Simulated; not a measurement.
# F6Cl2, r2SCAN: a self-consistent calculation at fixed positions

Program: an electronic-structure code (development build), plane waves with its own PAW datasets. The cell is a known structure type with other elements put in, at an estimated volume. It was generated, and needn't be a real material.

## Input

Lengths are in Å, energies in eV and positions fractional. Keys for the starting density, mixing and convergence are left out.

```yaml
crystal:
  lattice:
    - [2.573518, 3.537075, 0.0]
    - [2.573518, -3.537075, 0.0]
    - [0.0, 0.0, -6.41467]
  atoms:
    - { symbol: F, position: [0.1177, 0.8823, 0.032] }
    - { symbol: F, position: [0.8823, 0.1177, 0.532] }
    - { symbol: F, position: [0.5642, 0.4358, 0.7832] }
    - { symbol: F, position: [0.4358, 0.5642, 0.2832] }
    - { symbol: F, position: [0.2412, 0.7588, 0.6948] }
    - { symbol: F, position: [0.7588, 0.2412, 0.1948] }
    - { symbol: Cl, position: [0.3415, 0.6585, 0.928] }
    - { symbol: Cl, position: [0.6585, 0.3415, 0.428] }
kpoints:
  mp_grid: { grid: [4, 4, 3], shift: [0.5, 0.5, 0.5] }
magnetization:
  spin_polarized: false
scf:
  occupations: { method: cold, width: 0.019 }
  lower_state_search: "off"
hamiltonian:
  pseudopotentials: { kind: paw }
  xc: r2scan
basis:
  ecutwfc: 500
```

## Result

- Free energy: -7013.4254 eV per cell, -876.6782 eV per atom (its zero depends on the PAW datasets)
- Energy extrapolated to zero smearing: -7013.4254 eV per cell
- Valence electrons: 56
- k-points at the start of the run: 12
- Spin: not polarised

Electrons near each atom are the smooth valence density's integral over a sphere (radii in Å: F 0.96, Cl 1.28). The spheres may overlap, only waves up to 11 Å⁻¹ are summed, and the values aren't ionic charges.

| Atom | Electrons |
|---|---|
| F 1 | 6.69 |
| F 2 | 6.69 |
| F 3 | 6.67 |
| F 4 | 6.67 |
| F 5 | 6.69 |
| F 6 | 6.69 |
| Cl 7 | 6.74 |
| Cl 8 | 6.74 |

Long-wave Fourier components of the smooth valence density, as the integral over the cell of the density times exp(-iG·r), in electrons:

| h k l | d, Å | Re | Im |
|---|---|---|---|
| 0 1 0 | 4.162 | -6.40 | 0.00 |
| 1 0 0 | 4.162 | -6.40 | 0.00 |
| 1 -1 0 | 3.537 | -5.35 | 0.00 |
| 0 1 1 | 3.491 | -7.45 | 8.48 |
| 0 1 -1 | 3.491 | 7.45 | 8.48 |
| 1 0 1 | 3.491 | 7.45 | -8.48 |
| 1 0 -1 | 3.491 | -7.45 | -8.48 |
| 0 0 2 | 3.207 | -4.11 | -1.45 |
| 1 -1 1 | 3.097 | 4.11 | -6.47 |
| 1 -1 -1 | 3.097 | -4.11 | -6.47 |
| 1 1 0 | 2.574 | 33.7 | 0.00 |
| 0 1 2 | 2.541 | 12.7 | -8.83 |
| 0 1 -2 | 2.541 | 12.7 | 8.83 |
| 1 0 2 | 2.541 | 12.7 | -8.83 |

This state isn't known to be the ground state.
